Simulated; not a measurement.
# CaCN2, PBE: a self-consistent calculation at fixed positions

Program: an electronic-structure code (development build), plane waves with its own PAW datasets. The cell is strained, with displaced atoms. It was generated, and needn't be a real material.

## Input

Lengths are in Å, energies in eV and positions fractional. Keys for the starting density, mixing and convergence are left out.

```yaml
crystal:
  lattice:
    - [-0.001203, -1.889404, 3.20222]
    - [1.290161, -1.344848, -3.144454]
    - [4.060446, 1.331286, 3.133858]
  atoms:
    - { symbol: Ca, position: [0.001916, 0.99994, 0.998969] }
    - { symbol: C, position: [0.498062, 0.502616, 0.504135] }
    - { symbol: "N", position: [0.591498, 0.420743, 0.243259] }
    - { symbol: "N", position: [0.418593, 0.585176, 0.753298] }
kpoints:
  mp_grid: { grid: [6, 6, 4], shift: [0.5, 0.0, 0.5] }
magnetization:
  spin_polarized: false
scf:
  occupations: { method: methfessel_paxton, width: 0.031 }
  lower_state_search: "off"
hamiltonian:
  pseudopotentials: { kind: paw }
  xc: pbe
basis:
  ecutwfc: 420
```

## Result

- Free energy: -2839.0964 eV per cell, -709.7741 eV per atom (its zero depends on the PAW datasets)
- Energy extrapolated to zero smearing: -2839.0964 eV per cell
- Valence electrons: 24
- k-points at the start of the run: 72
- Spin: not polarised

Electrons near each atom are the smooth valence density's integral over a sphere (radii in Å: Ca 1.40, C 1.06, N 1.02). The spheres may overlap, only waves up to 11 Å⁻¹ are summed, and the values aren't ionic charges.

| Atom | Electrons |
|---|---|
| Ca 1 | 8.65 |
| C 2 | 5.21 |
| N 3 | 5.31 |
| N 4 | 5.42 |

Long-wave Fourier components of the smooth valence density, as the integral over the cell of the density times exp(-iG·r), in electrons:

| h k l | d, Å | Re | Im |
|---|---|---|---|
| 0 0 1 | 4.839 | 4.91 | 0.10 |
| 1 -1 1 | 3.166 | -2.64 | -0.02 |
| 0 1 0 | 3.006 | -2.59 | 0.16 |
| 1 0 0 | 2.995 | -2.47 | 0.09 |
| 1 -1 0 | 2.973 | 11.1 | -0.05 |
| 1 0 1 | 2.894 | 10.9 | -0.14 |
| 0 1 -1 | 2.752 | 10.2 | -0.09 |
| 0 0 2 | 2.420 | 0.56 | -0.16 |
| 1 -1 2 | 2.413 | 3.14 | -0.08 |
| 0 1 1 | 2.393 | 3.26 | -0.03 |
| 1 0 -1 | 2.300 | 2.98 | 0.11 |
| 1 -1 -1 | 2.172 | 7.07 | -0.28 |
| 1 0 2 | 2.168 | 7.05 | 0.04 |
| 0 1 -2 | 2.046 | 6.51 | -0.28 |

This state isn't known to be the ground state.
